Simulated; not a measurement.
# Pt2Bi2CsTeAg5Se2, a composed functional: a self-consistent calculation at fixed positions

Program: an electronic-structure code (development build), plane waves with its own PAW datasets. The cell is a stack of two films. It was generated, and needn't be a real material.

## Input

Lengths are in Å, energies in eV and positions fractional. Keys for the starting density, mixing and convergence are left out.

```yaml
crystal:
  lattice:
    - [4.324382, -0.042734, 0.002536]
    - [-0.048511, 4.909583, 0.002764]
    - [0.008883, 0.008529, 15.089838]
  atoms:
    - { symbol: Pt, position: [0.819341, 0.221703, 0.141372] }
    - { symbol: Pt, position: [0.85597, 0.695041, 0.128422] }
    - { symbol: Bi, position: [0.414838, 0.440058, 0.215485] }
    - { symbol: Bi, position: [0.387872, 0.931546, 0.051071] }
    - { symbol: Cs, position: [0.675409, 0.614987, 0.890543] }
    - { symbol: Te, position: [0.77346, 0.693579, 0.57906] }
    - { symbol: Ag, position: [0.245913, 0.126553, 0.578589] }
    - { symbol: Ag, position: [0.232515, 0.632273, 0.70227] }
    - { symbol: Ag, position: [0.76123, 0.063603, 0.719717] }
    - { symbol: Ag, position: [0.290895, 0.614577, 0.44162] }
    - { symbol: Ag, position: [0.720957, 0.183142, 0.456802] }
    - { symbol: Se, position: [0.209303, 0.087702, 0.785464] }
    - { symbol: Se, position: [0.193794, 0.13875, 0.373489] }
kpoints:
  mp_grid: { grid: [4, 4, 2], shift: [0.0, 0.0, 0.5] }
magnetization:
  spin_polarized: false
scf:
  occupations: { method: fermi_dirac }
  lower_state_search: "off"
hamiltonian:
  pseudopotentials: { kind: paw }
  xc: { exchange: slater, correlation: lyp }
basis:
  ecutwfc: 420
```

## Result

- Free energy: -108120.4815 eV per cell, -8316.9601 eV per atom (its zero depends on the PAW datasets)
- Energy extrapolated to zero smearing: -108120.4225 eV per cell
- Valence electrons: 218
- k-points at the start of the run: 16
- Spin: not polarised

Electrons near each atom are the smooth valence density's integral over a sphere (radii in Å: Pt 1.40, Bi 1.40, Cs 1.40, Te 1.40, Ag 1.40, Se 1.40). The spheres may overlap, only waves up to 11 Å⁻¹ are summed, and the values aren't ionic charges.

| Atom | Electrons |
|---|---|
| Pt 1 | 17.42 |
| Pt 2 | 17.33 |
| Bi 3 | 13.06 |
| Bi 4 | 12.97 |
| Cs 5 | 6.69 |
| Te 6 | 14.12 |
| Ag 7 | 17.98 |
| Ag 8 | 18.08 |
| Ag 9 | 18.38 |
| Ag 10 | 18.00 |
| Ag 11 | 18.17 |
| Se 12 | 15.34 |
| Se 13 | 15.07 |

Long-wave Fourier components of the smooth valence density, as its integral over the cell times exp(-iG·r), in electrons:

| h k l | d, Å | Re | Im |
|---|---|---|---|
| 0 0 1 | 15.090 | -35.3 | 5.03 |
| 0 0 2 | 7.545 | -2.93 | -40.2 |
| 0 0 3 | 5.030 | -25.6 | -53.0 |
| 0 1 0 | 4.909 | 18.8 | -11.8 |
| 0 1 1 | 4.670 | -13.6 | 34.6 |
| 0 1 -1 | 4.667 | 10.2 | -6.74 |
| 1 0 0 | 4.324 | 1.01 | -12.2 |
| 1 0 1 | 4.158 | 10.5 | 25.8 |
| 1 0 -1 | 4.155 | -11.2 | 15.8 |
| 0 1 2 | 4.117 | 16.2 | 8.76 |
| 0 1 -2 | 4.112 | -14.0 | 6.89 |
| 0 0 4 | 3.772 | -10.4 | 23.0 |
| 1 0 2 | 3.753 | 15.9 | -1.82 |
| 1 0 -2 | 3.749 | -34.4 | 15.0 |

This state isn't known to be the ground state.
